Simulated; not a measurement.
# H2V2Zr2, revPBE: a self-consistent calculation at fixed positions

Program: an electronic-structure code (development build), plane waves with its own PAW datasets. The cell is a known structure type with other elements put in, at an estimated volume. It was generated, and needn't be a real material.

## Input

Lengths are in Å, energies in eV and positions fractional. Keys for the starting density, mixing and convergence are left out.

```yaml
crystal:
  lattice:
    - [3.43787836, 0.0, 0.0]
    - [1.71893918, -5.2650491, 0.0]
    - [0.0, 0.0, -4.14853004]
  atoms:
    - { symbol: H, position: [0.2152, 0.5696, 0.75] }
    - { symbol: H, position: [0.7848, 0.4304, 0.25] }
    - { symbol: V, position: [0.571, 0.858, 0.75], spin: 2, spin_axis: [-0.29399, -0.91551, 0.27459] }
    - { symbol: V, position: [0.429, 0.142, 0.25], spin: 2, spin_axis: [0.35336, 0.33803, -0.87228] }
    - { symbol: Zr, position: [0.86, 0.28, 0.75] }
    - { symbol: Zr, position: [0.14, 0.72, 0.25] }
kpoints:
  mp_grid: { grid: [6, 4, 4], shift: [0.0, 0.5, 0.5] }
magnetization:
  noncollinear: true
  spin_orbit: false
scf:
  occupations: { method: fermi_dirac }
hamiltonian:
  pseudopotentials: { kind: paw }
  xc: revpbe
total_charge: -1
basis:
  ecutwfc: 420
```

## Result

- Free energy: -14224.9258 eV per cell, -2370.8210 eV per atom (its zero depends on the PAW datasets)
- Energy extrapolated to zero smearing: -14224.8568 eV per cell
- Valence electrons: 53
- k-points at the start of the run: 24
- Spin: spinor wavefunctions, with every site's spin moment under 0.01 μB

Electrons near each atom are the smooth valence density's integral over a sphere (radii in Å: H 0.66, V 1.40, Zr 1.40). The spheres may overlap, only waves up to 11 Å⁻¹ are summed, and the values aren't ionic charges.

| Atom | Electrons |
|---|---|
| H 1 | 0.65 |
| H 2 | 0.65 |
| V 3 | 12.58 |
| V 4 | 12.58 |
| Zr 5 | 10.42 |
| Zr 6 | 10.42 |

Long-wave Fourier components of the smooth valence density, as its integral over the cell times exp(-iG·r), in electrons:

| h k l | d, Å | Re | Im |
|---|---|---|---|
| 0 1 0 | 5.265 | 8.97 | 0.00 |
| 1 0 0 | 3.268 | -7.49 | 0.00 |
| 1 1 0 | 3.268 | -7.49 | 0.00 |
| 0 1 1 | 3.259 | -1.41 | 0.00 |
| 0 1 -1 | 3.259 | 1.41 | 0.00 |
| 0 2 0 | 2.632 | -11.7 | 0.00 |
| 1 0 1 | 2.567 | -12.7 | 0.00 |
| 1 0 -1 | 2.567 | 12.7 | 0.00 |
| 1 1 1 | 2.567 | 12.7 | 0.00 |
| 1 1 -1 | 2.567 | -12.7 | 0.00 |
| 1 2 0 | 2.456 | -11.9 | 0.00 |
| 1 -1 0 | 2.456 | -11.9 | 0.00 |
| 0 2 1 | 2.223 | -14.5 | 0.00 |
| 0 2 -1 | 2.223 | 14.5 | 0.00 |

This state isn't known to be the ground state.
